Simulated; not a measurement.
# Cr4O8H4, PBE: a self-consistent calculation at fixed positions

Program: an electronic-structure code (development build), plane waves with its own PAW datasets. The cell is a slab in vacuum. It was generated, and needn't be a real material.

## Input

Lengths are in Å, energies in eV and positions fractional. Keys for the starting density, mixing and convergence are left out.

```yaml
crystal:
  lattice:
    - [4.891756, 0.0, 0.0]
    - [0.147826, 4.320738, 0.0]
    - [0.0, 0.0, 21.46888409]
  atoms:
    - { symbol: Cr, position: [0.988451, 0.270537, 0.40343343] }
    - { symbol: Cr, position: [0.000759, 0.24712, 0.52723278] }
    - { symbol: Cr, position: [0.49782, 0.721191, 0.46149897] }
    - { symbol: Cr, position: [0.504953, 0.756972, 0.59932837] }
    - { symbol: O, position: [0.379674, 0.4531, 0.39832937] }
    - { symbol: O, position: [0.377394, 0.440312, 0.53644688] }
    - { symbol: O, position: [0.878802, 0.515185, 0.46382295] }
    - { symbol: O, position: [0.88912, 0.488403, 0.6011832] }
    - { symbol: O, position: [0.663856, 0.996187, 0.39592184] }
    - { symbol: O, position: [0.67014, 0.992129, 0.54022269] }
    - { symbol: O, position: [0.170841, 0.970298, 0.46192112] }
    - { symbol: O, position: [0.165035, 0.954172, 0.60160186] }
    - { symbol: H, position: [0.534312, 0.22047, 0.39728315] }
    - { symbol: H, position: [0.519811, 0.218672, 0.54294619] }
    - { symbol: H, position: [0.020347, 0.771842, 0.46921075] }
    - { symbol: H, position: [0.055665, 0.80861, 0.60407817] }
kpoints:
  mp_grid: { grid: [4, 4, 1], shift: [0.5, 0.0, 0.0] }
magnetization:
  spin_polarized: false
scf:
  occupations: { method: fermi_dirac, width: 0.0339 }
  lower_state_search: "off"
hamiltonian:
  pseudopotentials: { kind: paw }
  xc: pbe
efield:
  axis: 3
  dipole_correction: true
basis:
  ecutwfc: 420
```

## Result

- Free energy: -18107.6167 eV per cell, -1131.7260 eV per atom (its zero depends on the PAW datasets)
- Energy extrapolated to zero smearing: -18107.5770 eV per cell
- Valence electrons: 108
- k-points at the start of the run: 8
- Spin: not polarised

Electrons near each atom are the smooth valence density's integral over a sphere (radii in Å: Cr 1.40, O 0.95, H 0.66). The spheres may overlap, only waves up to 11 Å⁻¹ are summed, and the values aren't ionic charges.

| Atom | Electrons |
|---|---|
| Cr 1 | 13.98 |
| Cr 2 | 14.06 |
| Cr 3 | 13.98 |
| Cr 4 | 13.87 |
| O 5 | 5.69 |
| O 6 | 5.74 |
| O 7 | 5.86 |
| O 8 | 5.54 |
| O 9 | 5.71 |
| O 10 | 5.78 |
| O 11 | 5.82 |
| O 12 | 6.00 |
| H 13 | 0.90 |
| H 14 | 0.88 |
| H 15 | 0.79 |
| H 16 | 1.48 |

Long-wave Fourier components of the smooth valence density, as its integral over the cell times exp(-iG·r), in electrons:

| h k l | d, Å | Re | Im |
|---|---|---|---|
| 0 0 1 | 21.469 | -95.6 | -0.68 |
| 0 0 2 | 10.734 | 63.2 | 1.34 |
| 0 0 3 | 7.156 | -23.8 | -1.90 |
| 0 0 4 | 5.367 | -8.71 | 2.25 |
| 1 0 0 | 4.889 | 0.17 | 0.60 |
| 1 0 1 | 4.767 | 0.67 | -2.97 |
| 1 0 -1 | 4.767 | -1.60 | 2.17 |
| 1 0 2 | 4.449 | -0.30 | 3.95 |
| 1 0 -2 | 4.449 | 2.76 | -4.17 |
| 0 1 0 | 4.321 | -1.88 | -0.64 |
| 0 0 5 | 4.294 | 25.0 | -2.24 |
| 0 1 1 | 4.236 | -7.48 | 2.32 |
| 0 1 -1 | 4.236 | 11.1 | -0.64 |
| 1 0 3 | 4.037 | -1.28 | -3.05 |

This state isn't known to be the ground state.
